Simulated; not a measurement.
# Sr2F2Bi2S4, PBE: a self-consistent calculation at fixed positions

Program: an electronic-structure code (development build), plane waves with its own PAW datasets. The cell is a slab in vacuum. It was generated, and needn't be a real material.

## Input

Lengths are in Å, energies in eV and positions fractional. Keys for the starting density, mixing and convergence are left out.

```yaml
crystal:
  lattice:
    - [14.70799, 0.0, 0.0]
    - [-1.794007, 5.418473, 0.0]
    - [0.0, 0.0, 19.25626645]
  atoms:
    - { symbol: Sr, position: [0.142099, 0.811861, 0.55858525] }
    - { symbol: Sr, position: [0.900376, 0.700189, 0.44141475] }
    - { symbol: F, position: [0.021168, 0.508045, 0.49806966] }
    - { symbol: F, position: [0.025369, 0.018804, 0.5003295] }
    - { symbol: Bi, position: [0.64377, 0.070094, 0.47844988] }
    - { symbol: Bi, position: [0.398981, 0.443698, 0.51791543] }
    - { symbol: S, position: [0.40947, 0.960951, 0.51910731] }
    - { symbol: S, position: [0.642007, 0.571889, 0.48186151] }
    - { symbol: S, position: [0.817377, 0.169193, 0.4494277] }
    - { symbol: S, position: [0.221838, 0.34987, 0.54373883] }
kpoints:
  mp_grid: { grid: [2, 4, 1], shift: [0.5, 0.0, 0.0] }
magnetization:
  spin_polarized: false
scf:
  occupations: { method: fermi_dirac }
  lower_state_search: "off"
hamiltonian:
  pseudopotentials: { kind: paw }
  xc: pbe
efield:
  axis: 3
  dipole_correction: true
basis:
  ecutwfc: 420
```

## Result

- Free energy: -37112.2601 eV per cell, -3711.2260 eV per atom (its zero depends on the PAW datasets)
- Energy extrapolated to zero smearing: -37112.2280 eV per cell
- Valence electrons: 88
- k-points at the start of the run: 4
- Spin: not polarised

Electrons near each atom are the smooth valence density's integral over a sphere (radii in Å: Sr 1.40, F 0.96, Bi 1.40, S 1.32). The spheres may overlap, only waves up to 11 Å⁻¹ are summed, and the values aren't ionic charges.

| Atom | Electrons |
|---|---|
| Sr 1 | 7.96 |
| Sr 2 | 7.95 |
| F 3 | 6.66 |
| F 4 | 6.65 |
| Bi 5 | 12.60 |
| Bi 6 | 12.59 |
| S 7 | 5.12 |
| S 8 | 5.12 |
| S 9 | 5.25 |
| S 10 | 5.22 |

Long-wave Fourier components of the smooth valence density, as the integral over the cell of the density times exp(-iG·r), in electrons:

| h k l | d, Å | Re | Im |
|---|---|---|---|
| 0 0 1 | 19.256 | -84.4 | -0.62 |
| 1 0 0 | 13.963 | 1.57 | -0.08 |
| 1 0 1 | 11.304 | 9.91 | -1.29 |
| 1 0 -1 | 11.304 | -11.9 | 1.52 |
| 0 0 2 | 9.628 | 74.6 | 1.09 |
| 1 0 2 | 7.926 | -20.3 | 2.35 |
| 1 0 -2 | 7.926 | 19.1 | -2.71 |
| 2 0 0 | 6.981 | 7.32 | -2.63 |
| 2 0 1 | 6.563 | -4.88 | 2.17 |
| 2 0 -1 | 6.563 | -10.6 | 3.28 |
| 0 0 3 | 6.419 | -60.8 | -1.34 |
| 1 0 3 | 5.832 | 27.6 | -2.92 |
| 1 0 -3 | 5.832 | -22.4 | 3.45 |
| 1 -1 0 | 5.691 | -0.20 | -0.60 |

This state isn't known to be the ground state.
